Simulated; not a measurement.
# AsLiS4Zn, PBE: a self-consistent calculation at fixed positions

Program: an electronic-structure code (development build), plane waves with its own PAW datasets. The cell is a known structure type with other elements put in, then strained and with its atoms displaced. It was generated, and needn't be a real material.

## Input

Lengths are in Å, energies in eV and positions fractional. Keys for the starting density, mixing and convergence are left out.

```yaml
crystal:
  lattice:
    - [0.000295, 5.860669, 0.004202]
    - [5.871527, 0.000295, 0.005408]
    - [2.93171, 2.927218, -4.554908]
  atoms:
    - { symbol: As, position: [0.744564, 0.257482, 0.486229] }
    - { symbol: Li, position: [0.517961, 0.488283, 0.001657] }
    - { symbol: S, position: [0.40819, 0.928283, 0.735583] }
    - { symbol: S, position: [0.086103, 0.139939, 0.257287] }
    - { symbol: S, position: [0.855119, 0.344502, 0.73309] }
    - { symbol: S, position: [0.668695, 0.568445, 0.269234] }
    - { symbol: Zn, position: [0.981466, 0.000369, 0.002378] }
kpoints:
  mp_grid: { grid: [4, 4, 4], shift: [0.0, 0.0, 0.5] }
magnetization:
  spin_polarized: false
scf:
  occupations: { method: gaussian, width: 0.2055 }
  lower_state_search: "off"
hamiltonian:
  pseudopotentials: { kind: paw }
  xc: pbe
basis:
  ecutwfc: 420
```

## Result

- Free energy: -11990.5386 eV per cell, -1712.9341 eV per atom (its zero depends on the PAW datasets)
- Energy extrapolated to zero smearing: -11990.5386 eV per cell
- Valence electrons: 54
- k-points at the start of the run: 32
- Spin: not polarised

Electrons near each atom are the smooth valence density's integral over a sphere (radii in Å: As 1.40, Li 1.40, S 1.32, Zn 1.40). The spheres may overlap, only waves up to 11 Å⁻¹ are summed, and the values aren't ionic charges.

| Atom | Electrons |
|---|---|
| As 1 | 15.23 |
| Li 2 | 2.79 |
| S 3 | 5.50 |
| S 4 | 5.41 |
| S 5 | 5.45 |
| S 6 | 5.82 |
| Zn 7 | 11.31 |

Long-wave Fourier components of the smooth valence density, as its integral over the cell times exp(-iG·r), in electrons:

| h k l | d, Å | Re | Im |
|---|---|---|---|
| 0 1 0 | 4.941 | 7.62 | -16.0 |
| 1 0 0 | 4.934 | 8.04 | 16.5 |
| 0 1 1 | 4.933 | 7.78 | 14.9 |
| 1 0 1 | 4.927 | 9.93 | -14.2 |
| 0 0 1 | 4.560 | -1.52 | -1.19 |
| 1 1 1 | 4.148 | -0.62 | -0.40 |
| 1 -1 0 | 4.148 | -0.92 | -1.45 |
| 1 1 0 | 3.072 | 20.4 | -9.63 |
| 1 -1 1 | 3.069 | 19.7 | -7.80 |
| 1 -1 -1 | 3.068 | 21.0 | 11.1 |
| 1 1 2 | 3.065 | 20.1 | 12.6 |
| 0 2 1 | 2.936 | 11.0 | -0.65 |
| 2 0 1 | 2.930 | 10.5 | 3.30 |
| 0 1 -1 | 2.701 | 7.40 | 7.63 |

This state isn't known to be the ground state.
